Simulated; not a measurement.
# In16Co7Ni, r2SCAN: a self-consistent calculation at fixed positions

Program: an electronic-structure code (development build), plane waves with its own PAW datasets. The cell is a crystal's, with a point defect. It was generated, and needn't be a real material.

## Input

Lengths are in Å, energies in eV and positions fractional. Keys for the starting density, mixing and convergence are left out.

```yaml
crystal:
  lattice:
    - [-4.799395, -0.018738, -2.596595]
    - [-4.740148, -0.132875, 7.684326]
    - [0.104539, 8.968077, 2.473823]
  atoms:
    - { symbol: In, position: [0.606284, 0.151113, 0.437331] }
    - { symbol: In, position: [0.107536, 0.632072, 0.436825] }
    - { symbol: In, position: [0.516118, 0.225463, 0.079762] }
    - { symbol: In, position: [0.015318, 0.737072, 0.080478] }
    - { symbol: In, position: [0.898195, 0.36683, 0.581788] }
    - { symbol: In, position: [0.401526, 0.845706, 0.561131] }
    - { symbol: In, position: [0.976959, 0.267731, 0.930802] }
    - { symbol: In, position: [0.482578, 0.762572, 0.936217] }
    - { symbol: In, position: [0.536491, 0.52645, 0.251378] }
    - { symbol: In, position: [0.060022, 0.017884, 0.249972] }
    - { symbol: In, position: [0.571627, 0.854064, 0.24593] }
    - { symbol: In, position: [0.103726, 0.359294, 0.243179] }
    - { symbol: In, position: [0.963562, 0.983268, 0.738833] }
    - { symbol: In, position: [0.484898, 0.480284, 0.755071] }
    - { symbol: In, position: [0.928311, 0.646093, 0.749774] }
    - { symbol: In, position: [0.42845, 0.137446, 0.757175] }
    - { symbol: Co, position: [0.720269, 0.996466, 0.996663] }
    - { symbol: Co, position: [0.238216, 0.506092, 0.970085] }
    - { symbol: Co, position: [0.868206, 0.862063, 0.505559] }
    - { symbol: Co, position: [0.369152, 0.36483, 0.500824] }
    - { symbol: Co, position: [0.757473, 0.505912, 0.995786] }
    - { symbol: Ni, position: [0.260606, 0.996447, 0.014561] }
    - { symbol: Co, position: [0.608421, 0.638292, 0.484884] }
    - { symbol: Co, position: [0.14154, 0.124503, 0.500182] }
kpoints:
  mp_grid: { grid: [4, 2, 2], shift: [0.5, 0.5, 0.0] }
magnetization:
  spin_polarized: false
scf:
  occupations: { method: fermi_dirac }
  lower_state_search: "off"
hamiltonian:
  pseudopotentials: { kind: paw }
  xc: r2scan
basis:
  ecutwfc: 500
```

## Result

- Free energy: -131553.1100 eV per cell, -5481.3796 eV per atom (its zero depends on the PAW datasets)
- Energy extrapolated to zero smearing: -131552.8266 eV per cell
- Valence electrons: 345
- k-points at the start of the run: 8
- Spin: not polarised

Electrons near each atom are the smooth valence density's integral over a sphere (radii in Å: In 1.40, Co 1.39, Ni 1.38). The spheres may overlap, only waves up to 11 Å⁻¹ are summed, and the values aren't ionic charges.

| Atom | Electrons |
|---|---|
| In 1 | 11.55 |
| In 2 | 11.62 |
| In 3 | 11.52 |
| In 4 | 11.51 |
| In 5 | 11.51 |
| In 6 | 11.61 |
| In 7 | 11.54 |
| In 8 | 11.60 |
| In 9 | 11.53 |
| In 10 | 11.50 |
| In 11 | 11.63 |
| In 12 | 11.52 |
| In 13 | 11.51 |
| In 14 | 11.59 |
| In 15 | 11.61 |
| In 16 | 11.55 |
| Co 17 | 16.72 |
| Co 18 | 16.69 |
| Co 19 | 16.71 |
| Co 20 | 16.76 |
| Co 21 | 16.71 |
| Ni 22 | 17.75 |
| Co 23 | 16.86 |
| Co 24 | 16.66 |

Long-wave Fourier components of the smooth valence density, as the integral over the cell of the density times exp(-iG·r), in electrons:

| h k l | d, Å | Re | Im |
|---|---|---|---|
| 0 0 1 | 8.994 | 0.72 | 0.65 |
| 0 1 0 | 8.801 | 0.25 | 4.43 |
| 0 1 1 | 7.107 | 3.74 | -4.30 |
| 0 1 -1 | 5.703 | -0.52 | 3.93 |
| 1 0 0 | 5.382 | -6.49 | -4.76 |
| 1 0 -1 | 4.970 | 3.73 | -2.83 |
| 1 1 0 | 4.784 | -10.4 | -2.75 |
| 0 0 2 | 4.497 | 88.9 | 1.17 |
| 1 -1 0 | 4.421 | 38.5 | -1.92 |
| 0 1 2 | 4.410 | 2.11 | -8.33 |
| 0 2 0 | 4.401 | 35.7 | -2.98 |
| 1 -1 -1 | 4.400 | -47.6 | 1.80 |
| 0 2 1 | 4.341 | 46.4 | 3.25 |
| 1 0 1 | 4.332 | -4.68 | 5.32 |

This state isn't known to be the ground state. Spin polarisation was switched off, and a magnetic state may lie much lower.
